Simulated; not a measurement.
# F6PdZnBa2Te2, a composed functional: a self-consistent calculation at fixed positions

Program: an electronic-structure code (development build), plane waves with its own PAW datasets. The cell is a stack of two films. It was generated, and needn't be a real material.

## Input

Lengths are in Å, energies in eV and positions fractional. Keys for the starting density, mixing and convergence are left out.

```yaml
crystal:
  lattice:
    - [4.962382, -0.000174, 0.002599]
    - [2.481339, -4.296735, 0.00145]
    - [0.006962, -0.000464, 13.295971]
  atoms:
    - { symbol: F, position: [0.596714, 0.795129, 0.03272] }
    - { symbol: F, position: [0.259151, 0.407179, 0.046704] }
    - { symbol: F, position: [0.945063, 0.119457, 0.041081] }
    - { symbol: F, position: [0.208792, 0.136962, 0.213955] }
    - { symbol: F, position: [0.6081, 0.492018, 0.210194] }
    - { symbol: F, position: [0.884528, 0.765127, 0.207445] }
    - { symbol: Pd, position: [0.936228, 0.458286, 0.146654] }
    - { symbol: Zn, position: [0.295018, 0.787084, 0.310999] }
    - { symbol: Ba, position: [0.20433, 0.449705, 0.442916] }
    - { symbol: Ba, position: [0.503965, 0.802176, 0.747195] }
    - { symbol: Te, position: [0.867093, 0.047227, 0.587045] }
    - { symbol: Te, position: [0.1542, 0.441815, 0.885211] }
kpoints:
  mp_grid: { grid: [4, 4, 2], shift: [0.0, 0.0, 0.5] }
magnetization:
  spin_polarized: false
scf:
  occupations: { method: fermi_dirac }
  lower_state_search: "off"
hamiltonian:
  pseudopotentials: { kind: paw }
  xc: { exchange: slater, correlation: vwn5 }
basis:
  ecutwfc: 420
```

## Result

- Free energy: -40064.5568 eV per cell, -3338.7131 eV per atom (its zero depends on the PAW datasets)
- Energy extrapolated to zero smearing: -40064.4998 eV per cell
- Valence electrons: 124
- k-points at the start of the run: 16
- Spin: not polarised

Electrons near each atom are the smooth valence density's integral over a sphere (radii in Å: F 0.96, Pd 1.40, Zn 1.40, Ba 1.40, Te 1.40). The spheres may overlap, only waves up to 11 Å⁻¹ are summed, and the values aren't ionic charges.

| Atom | Electrons |
|---|---|
| F 1 | 6.51 |
| F 2 | 6.60 |
| F 3 | 6.54 |
| F 4 | 6.81 |
| F 5 | 6.79 |
| F 6 | 6.92 |
| Pd 7 | 19.21 |
| Zn 8 | 11.37 |
| Ba 9 | 7.41 |
| Ba 10 | 7.35 |
| Te 11 | 14.21 |
| Te 12 | 13.95 |

Long-wave Fourier components of the smooth valence density, as its integral over the cell times exp(-iG·r), in electrons:

| h k l | d, Å | Re | Im |
|---|---|---|---|
| 0 0 1 | 13.296 | 21.1 | -25.8 |
| 0 0 2 | 6.648 | -5.53 | -21.1 |
| 0 0 3 | 4.432 | -11.6 | 11.2 |
| 1 1 0 | 4.298 | -11.0 | -5.95 |
| 1 0 0 | 4.297 | 22.7 | -8.42 |
| 0 1 0 | 4.297 | -14.3 | 1.27 |
| 1 1 1 | 4.090 | -40.9 | -7.97 |
| 1 0 1 | 4.090 | 2.88 | -9.15 |
| 0 1 1 | 4.089 | -16.0 | 6.60 |
| 0 1 -1 | 4.088 | -26.2 | -17.5 |
| 1 1 -1 | 4.088 | -9.61 | -10.7 |
| 1 0 -1 | 4.088 | 9.27 | 3.85 |
| 1 1 2 | 3.611 | -9.43 | 16.2 |
| 1 0 2 | 3.610 | 37.6 | -11.2 |

This state isn't known to be the ground state.
